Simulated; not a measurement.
# Sb2F6, PBE with spin-orbit coupling: a self-consistent calculation at fixed positions

Program: an electronic-structure code (development build), plane waves with its own PAW datasets. The cell matches entry 1527327 of the Crystallography Open Database, at 1.042 times its volume per atom.

## Input

Lengths are in Å, energies in eV and positions fractional. Keys for the starting density, mixing and convergence are left out.

```yaml
crystal:
  lattice:
    - [2.50907853, 3.78135875, 0.0]
    - [2.50907853, -3.78135875, 0.0]
    - [0.0, 0.0, -7.35996368]
  atoms:
    - { symbol: Sb, position: [0.2138, 0.7862, 0.75] }
    - { symbol: Sb, position: [0.7862, 0.2138, 0.25] }
    - { symbol: F, position: [0.6004, 0.7056, 0.75] }
    - { symbol: F, position: [0.7056, 0.6004, 0.25] }
    - { symbol: F, position: [0.0338, 0.4458, 0.9315] }
    - { symbol: F, position: [0.0338, 0.4458, 0.5685] }
    - { symbol: F, position: [0.4458, 0.0338, 0.0685] }
    - { symbol: F, position: [0.4458, 0.0338, 0.4315] }
kpoints:
  mp_grid: { grid: [4, 4, 3], shift: [0.0, 0.0, 0.5] }
magnetization:
  noncollinear: true
  spin_orbit: true
scf:
  occupations: { method: methfessel_paxton, width: 0.0743 }
hamiltonian:
  pseudopotentials: { kind: paw_fr }
  xc: pbe
basis:
  ecutwfc: 420
```

## Result

- Free energy: -17825.7816 eV per cell, -2228.2227 eV per atom (its zero depends on the PAW datasets)
- Energy extrapolated to zero smearing: -17825.7816 eV per cell
- Valence electrons: 72
- k-points at the start of the run: 14
- Spin: spinor wavefunctions, with every site's spin moment under 0.01 μB

Electrons near each atom are the smooth valence density's integral over a sphere (radii in Å: Sb 1.40, F 0.96). The spheres may overlap, only waves up to 11 Å⁻¹ are summed, and the values aren't ionic charges.

| Atom | Electrons |
|---|---|
| Sb 1 | 13.27 |
| Sb 2 | 13.27 |
| F 3 | 6.73 |
| F 4 | 6.73 |
| F 5 | 6.72 |
| F 6 | 6.72 |
| F 7 | 6.72 |
| F 8 | 6.72 |

Long-wave Fourier components of the smooth valence density, as its integral over the cell times exp(-iG·r), in electrons:

| h k l | d, Å | Re | Im |
|---|---|---|---|
| 0 1 0 | 4.181 | -1.39 | 2.78 |
| 1 0 0 | 4.181 | -1.39 | 2.78 |
| 1 -1 0 | 3.781 | -29.1 | 0.00 |
| 0 0 2 | 3.680 | -16.4 | 0.00 |
| 0 1 1 | 3.636 | -20.9 | -6.28 |
| 0 1 -1 | 3.636 | 20.9 | 6.28 |
| 1 0 1 | 3.636 | 20.9 | 6.28 |
| 1 0 -1 | 3.636 | -20.9 | -6.28 |
| 1 -1 1 | 3.363 | -3.67 | 0.00 |
| 1 -1 -1 | 3.363 | 3.67 | 0.00 |
| 0 1 2 | 2.763 | 1.97 | -11.7 |
| 0 1 -2 | 2.763 | 1.97 | -11.7 |
| 1 0 2 | 2.763 | 1.97 | -11.7 |
| 1 0 -2 | 2.763 | 1.97 | -11.7 |

This state isn't known to be the ground state.
